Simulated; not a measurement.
# Br4S4, a composed functional: a self-consistent calculation at fixed positions

Program: an electronic-structure code (development build), plane waves with its own PAW datasets. The cell is a known structure type with other elements put in, then strained and with its atoms displaced. It was generated, and needn't be a real material.

## Input

Lengths are in Å, energies in eV and positions fractional. Keys for the starting density, mixing and convergence are left out.

```yaml
crystal:
  lattice:
    - [-14.026504, -0.034697, -0.304629]
    - [0.049161, -3.313305, 2.58596]
    - [0.065793, 3.32476, 2.600512]
  atoms:
    - { symbol: Br, position: [0.839558, 0.935312, 0.018819] }
    - { symbol: Br, position: [0.165404, 0.008107, 0.913422] }
    - { symbol: Br, position: [0.67182, 0.444446, 0.533798] }
    - { symbol: Br, position: [0.337996, 0.605597, 0.451129] }
    - { symbol: S, position: [0.948205, 0.189059, 0.462178] }
    - { symbol: S, position: [0.038174, 0.408077, 0.165714] }
    - { symbol: S, position: [0.565153, 0.686319, 0.959969] }
    - { symbol: S, position: [0.440379, 0.974166, 0.685119] }
kpoints:
  mp_grid: { grid: [2, 5, 5], shift: [0.5, 0.5, 0.5] }
magnetization:
  spin_polarized: false
scf:
  occupations: { method: fermi_dirac }
  lower_state_search: "off"
hamiltonian:
  pseudopotentials: { kind: paw }
  xc: { exchange: r2scan, correlation: pbesol }
total_charge: 2
basis:
  ecutwfc: 500
```

## Result

- Free energy: -14830.6224 eV per cell, -1853.8278 eV per atom (its zero depends on the PAW datasets)
- Energy extrapolated to zero smearing: -14830.4817 eV per cell
- Valence electrons: 50
- k-points at the start of the run: 25
- Spin: not polarised

Electrons near each atom are the smooth valence density's integral over a sphere (radii in Å: Br 1.40, S 1.32). The spheres may overlap, only waves up to 11 Å⁻¹ are summed, and the values aren't ionic charges.

| Atom | Electrons |
|---|---|
| Br 1 | 5.81 |
| Br 2 | 5.74 |
| Br 3 | 5.75 |
| Br 4 | 5.96 |
| S 5 | 4.97 |
| S 6 | 4.91 |
| S 7 | 4.75 |
| S 8 | 4.98 |

Long-wave Fourier components of the smooth valence density, as its integral over the cell times exp(-iG·r), in electrons:

| h k l | d, Å | Re | Im |
|---|---|---|---|
| 1 0 0 | 14.016 | 0.72 | 0.76 |
| 2 0 0 | 7.008 | 4.25 | 0.92 |
| 3 0 0 | 4.672 | 2.06 | 0.41 |
| 0 0 1 | 4.093 | 0.14 | 1.56 |
| 0 1 0 | 4.077 | 1.41 | 1.17 |
| 1 0 -1 | 3.970 | 3.66 | 7.01 |
| 1 -1 0 | 3.948 | 2.62 | 6.50 |
| 1 0 1 | 3.890 | 5.20 | -5.76 |
| 1 1 0 | 3.882 | 5.11 | -9.73 |
| 2 0 -1 | 3.594 | -0.90 | -4.09 |
| 2 -1 0 | 3.573 | 1.63 | 7.17 |
| 4 0 0 | 3.504 | -5.06 | 1.23 |
| 2 0 1 | 3.478 | 1.82 | -5.85 |
| 2 1 0 | 3.477 | -1.70 | 2.44 |

This state isn't known to be the ground state.
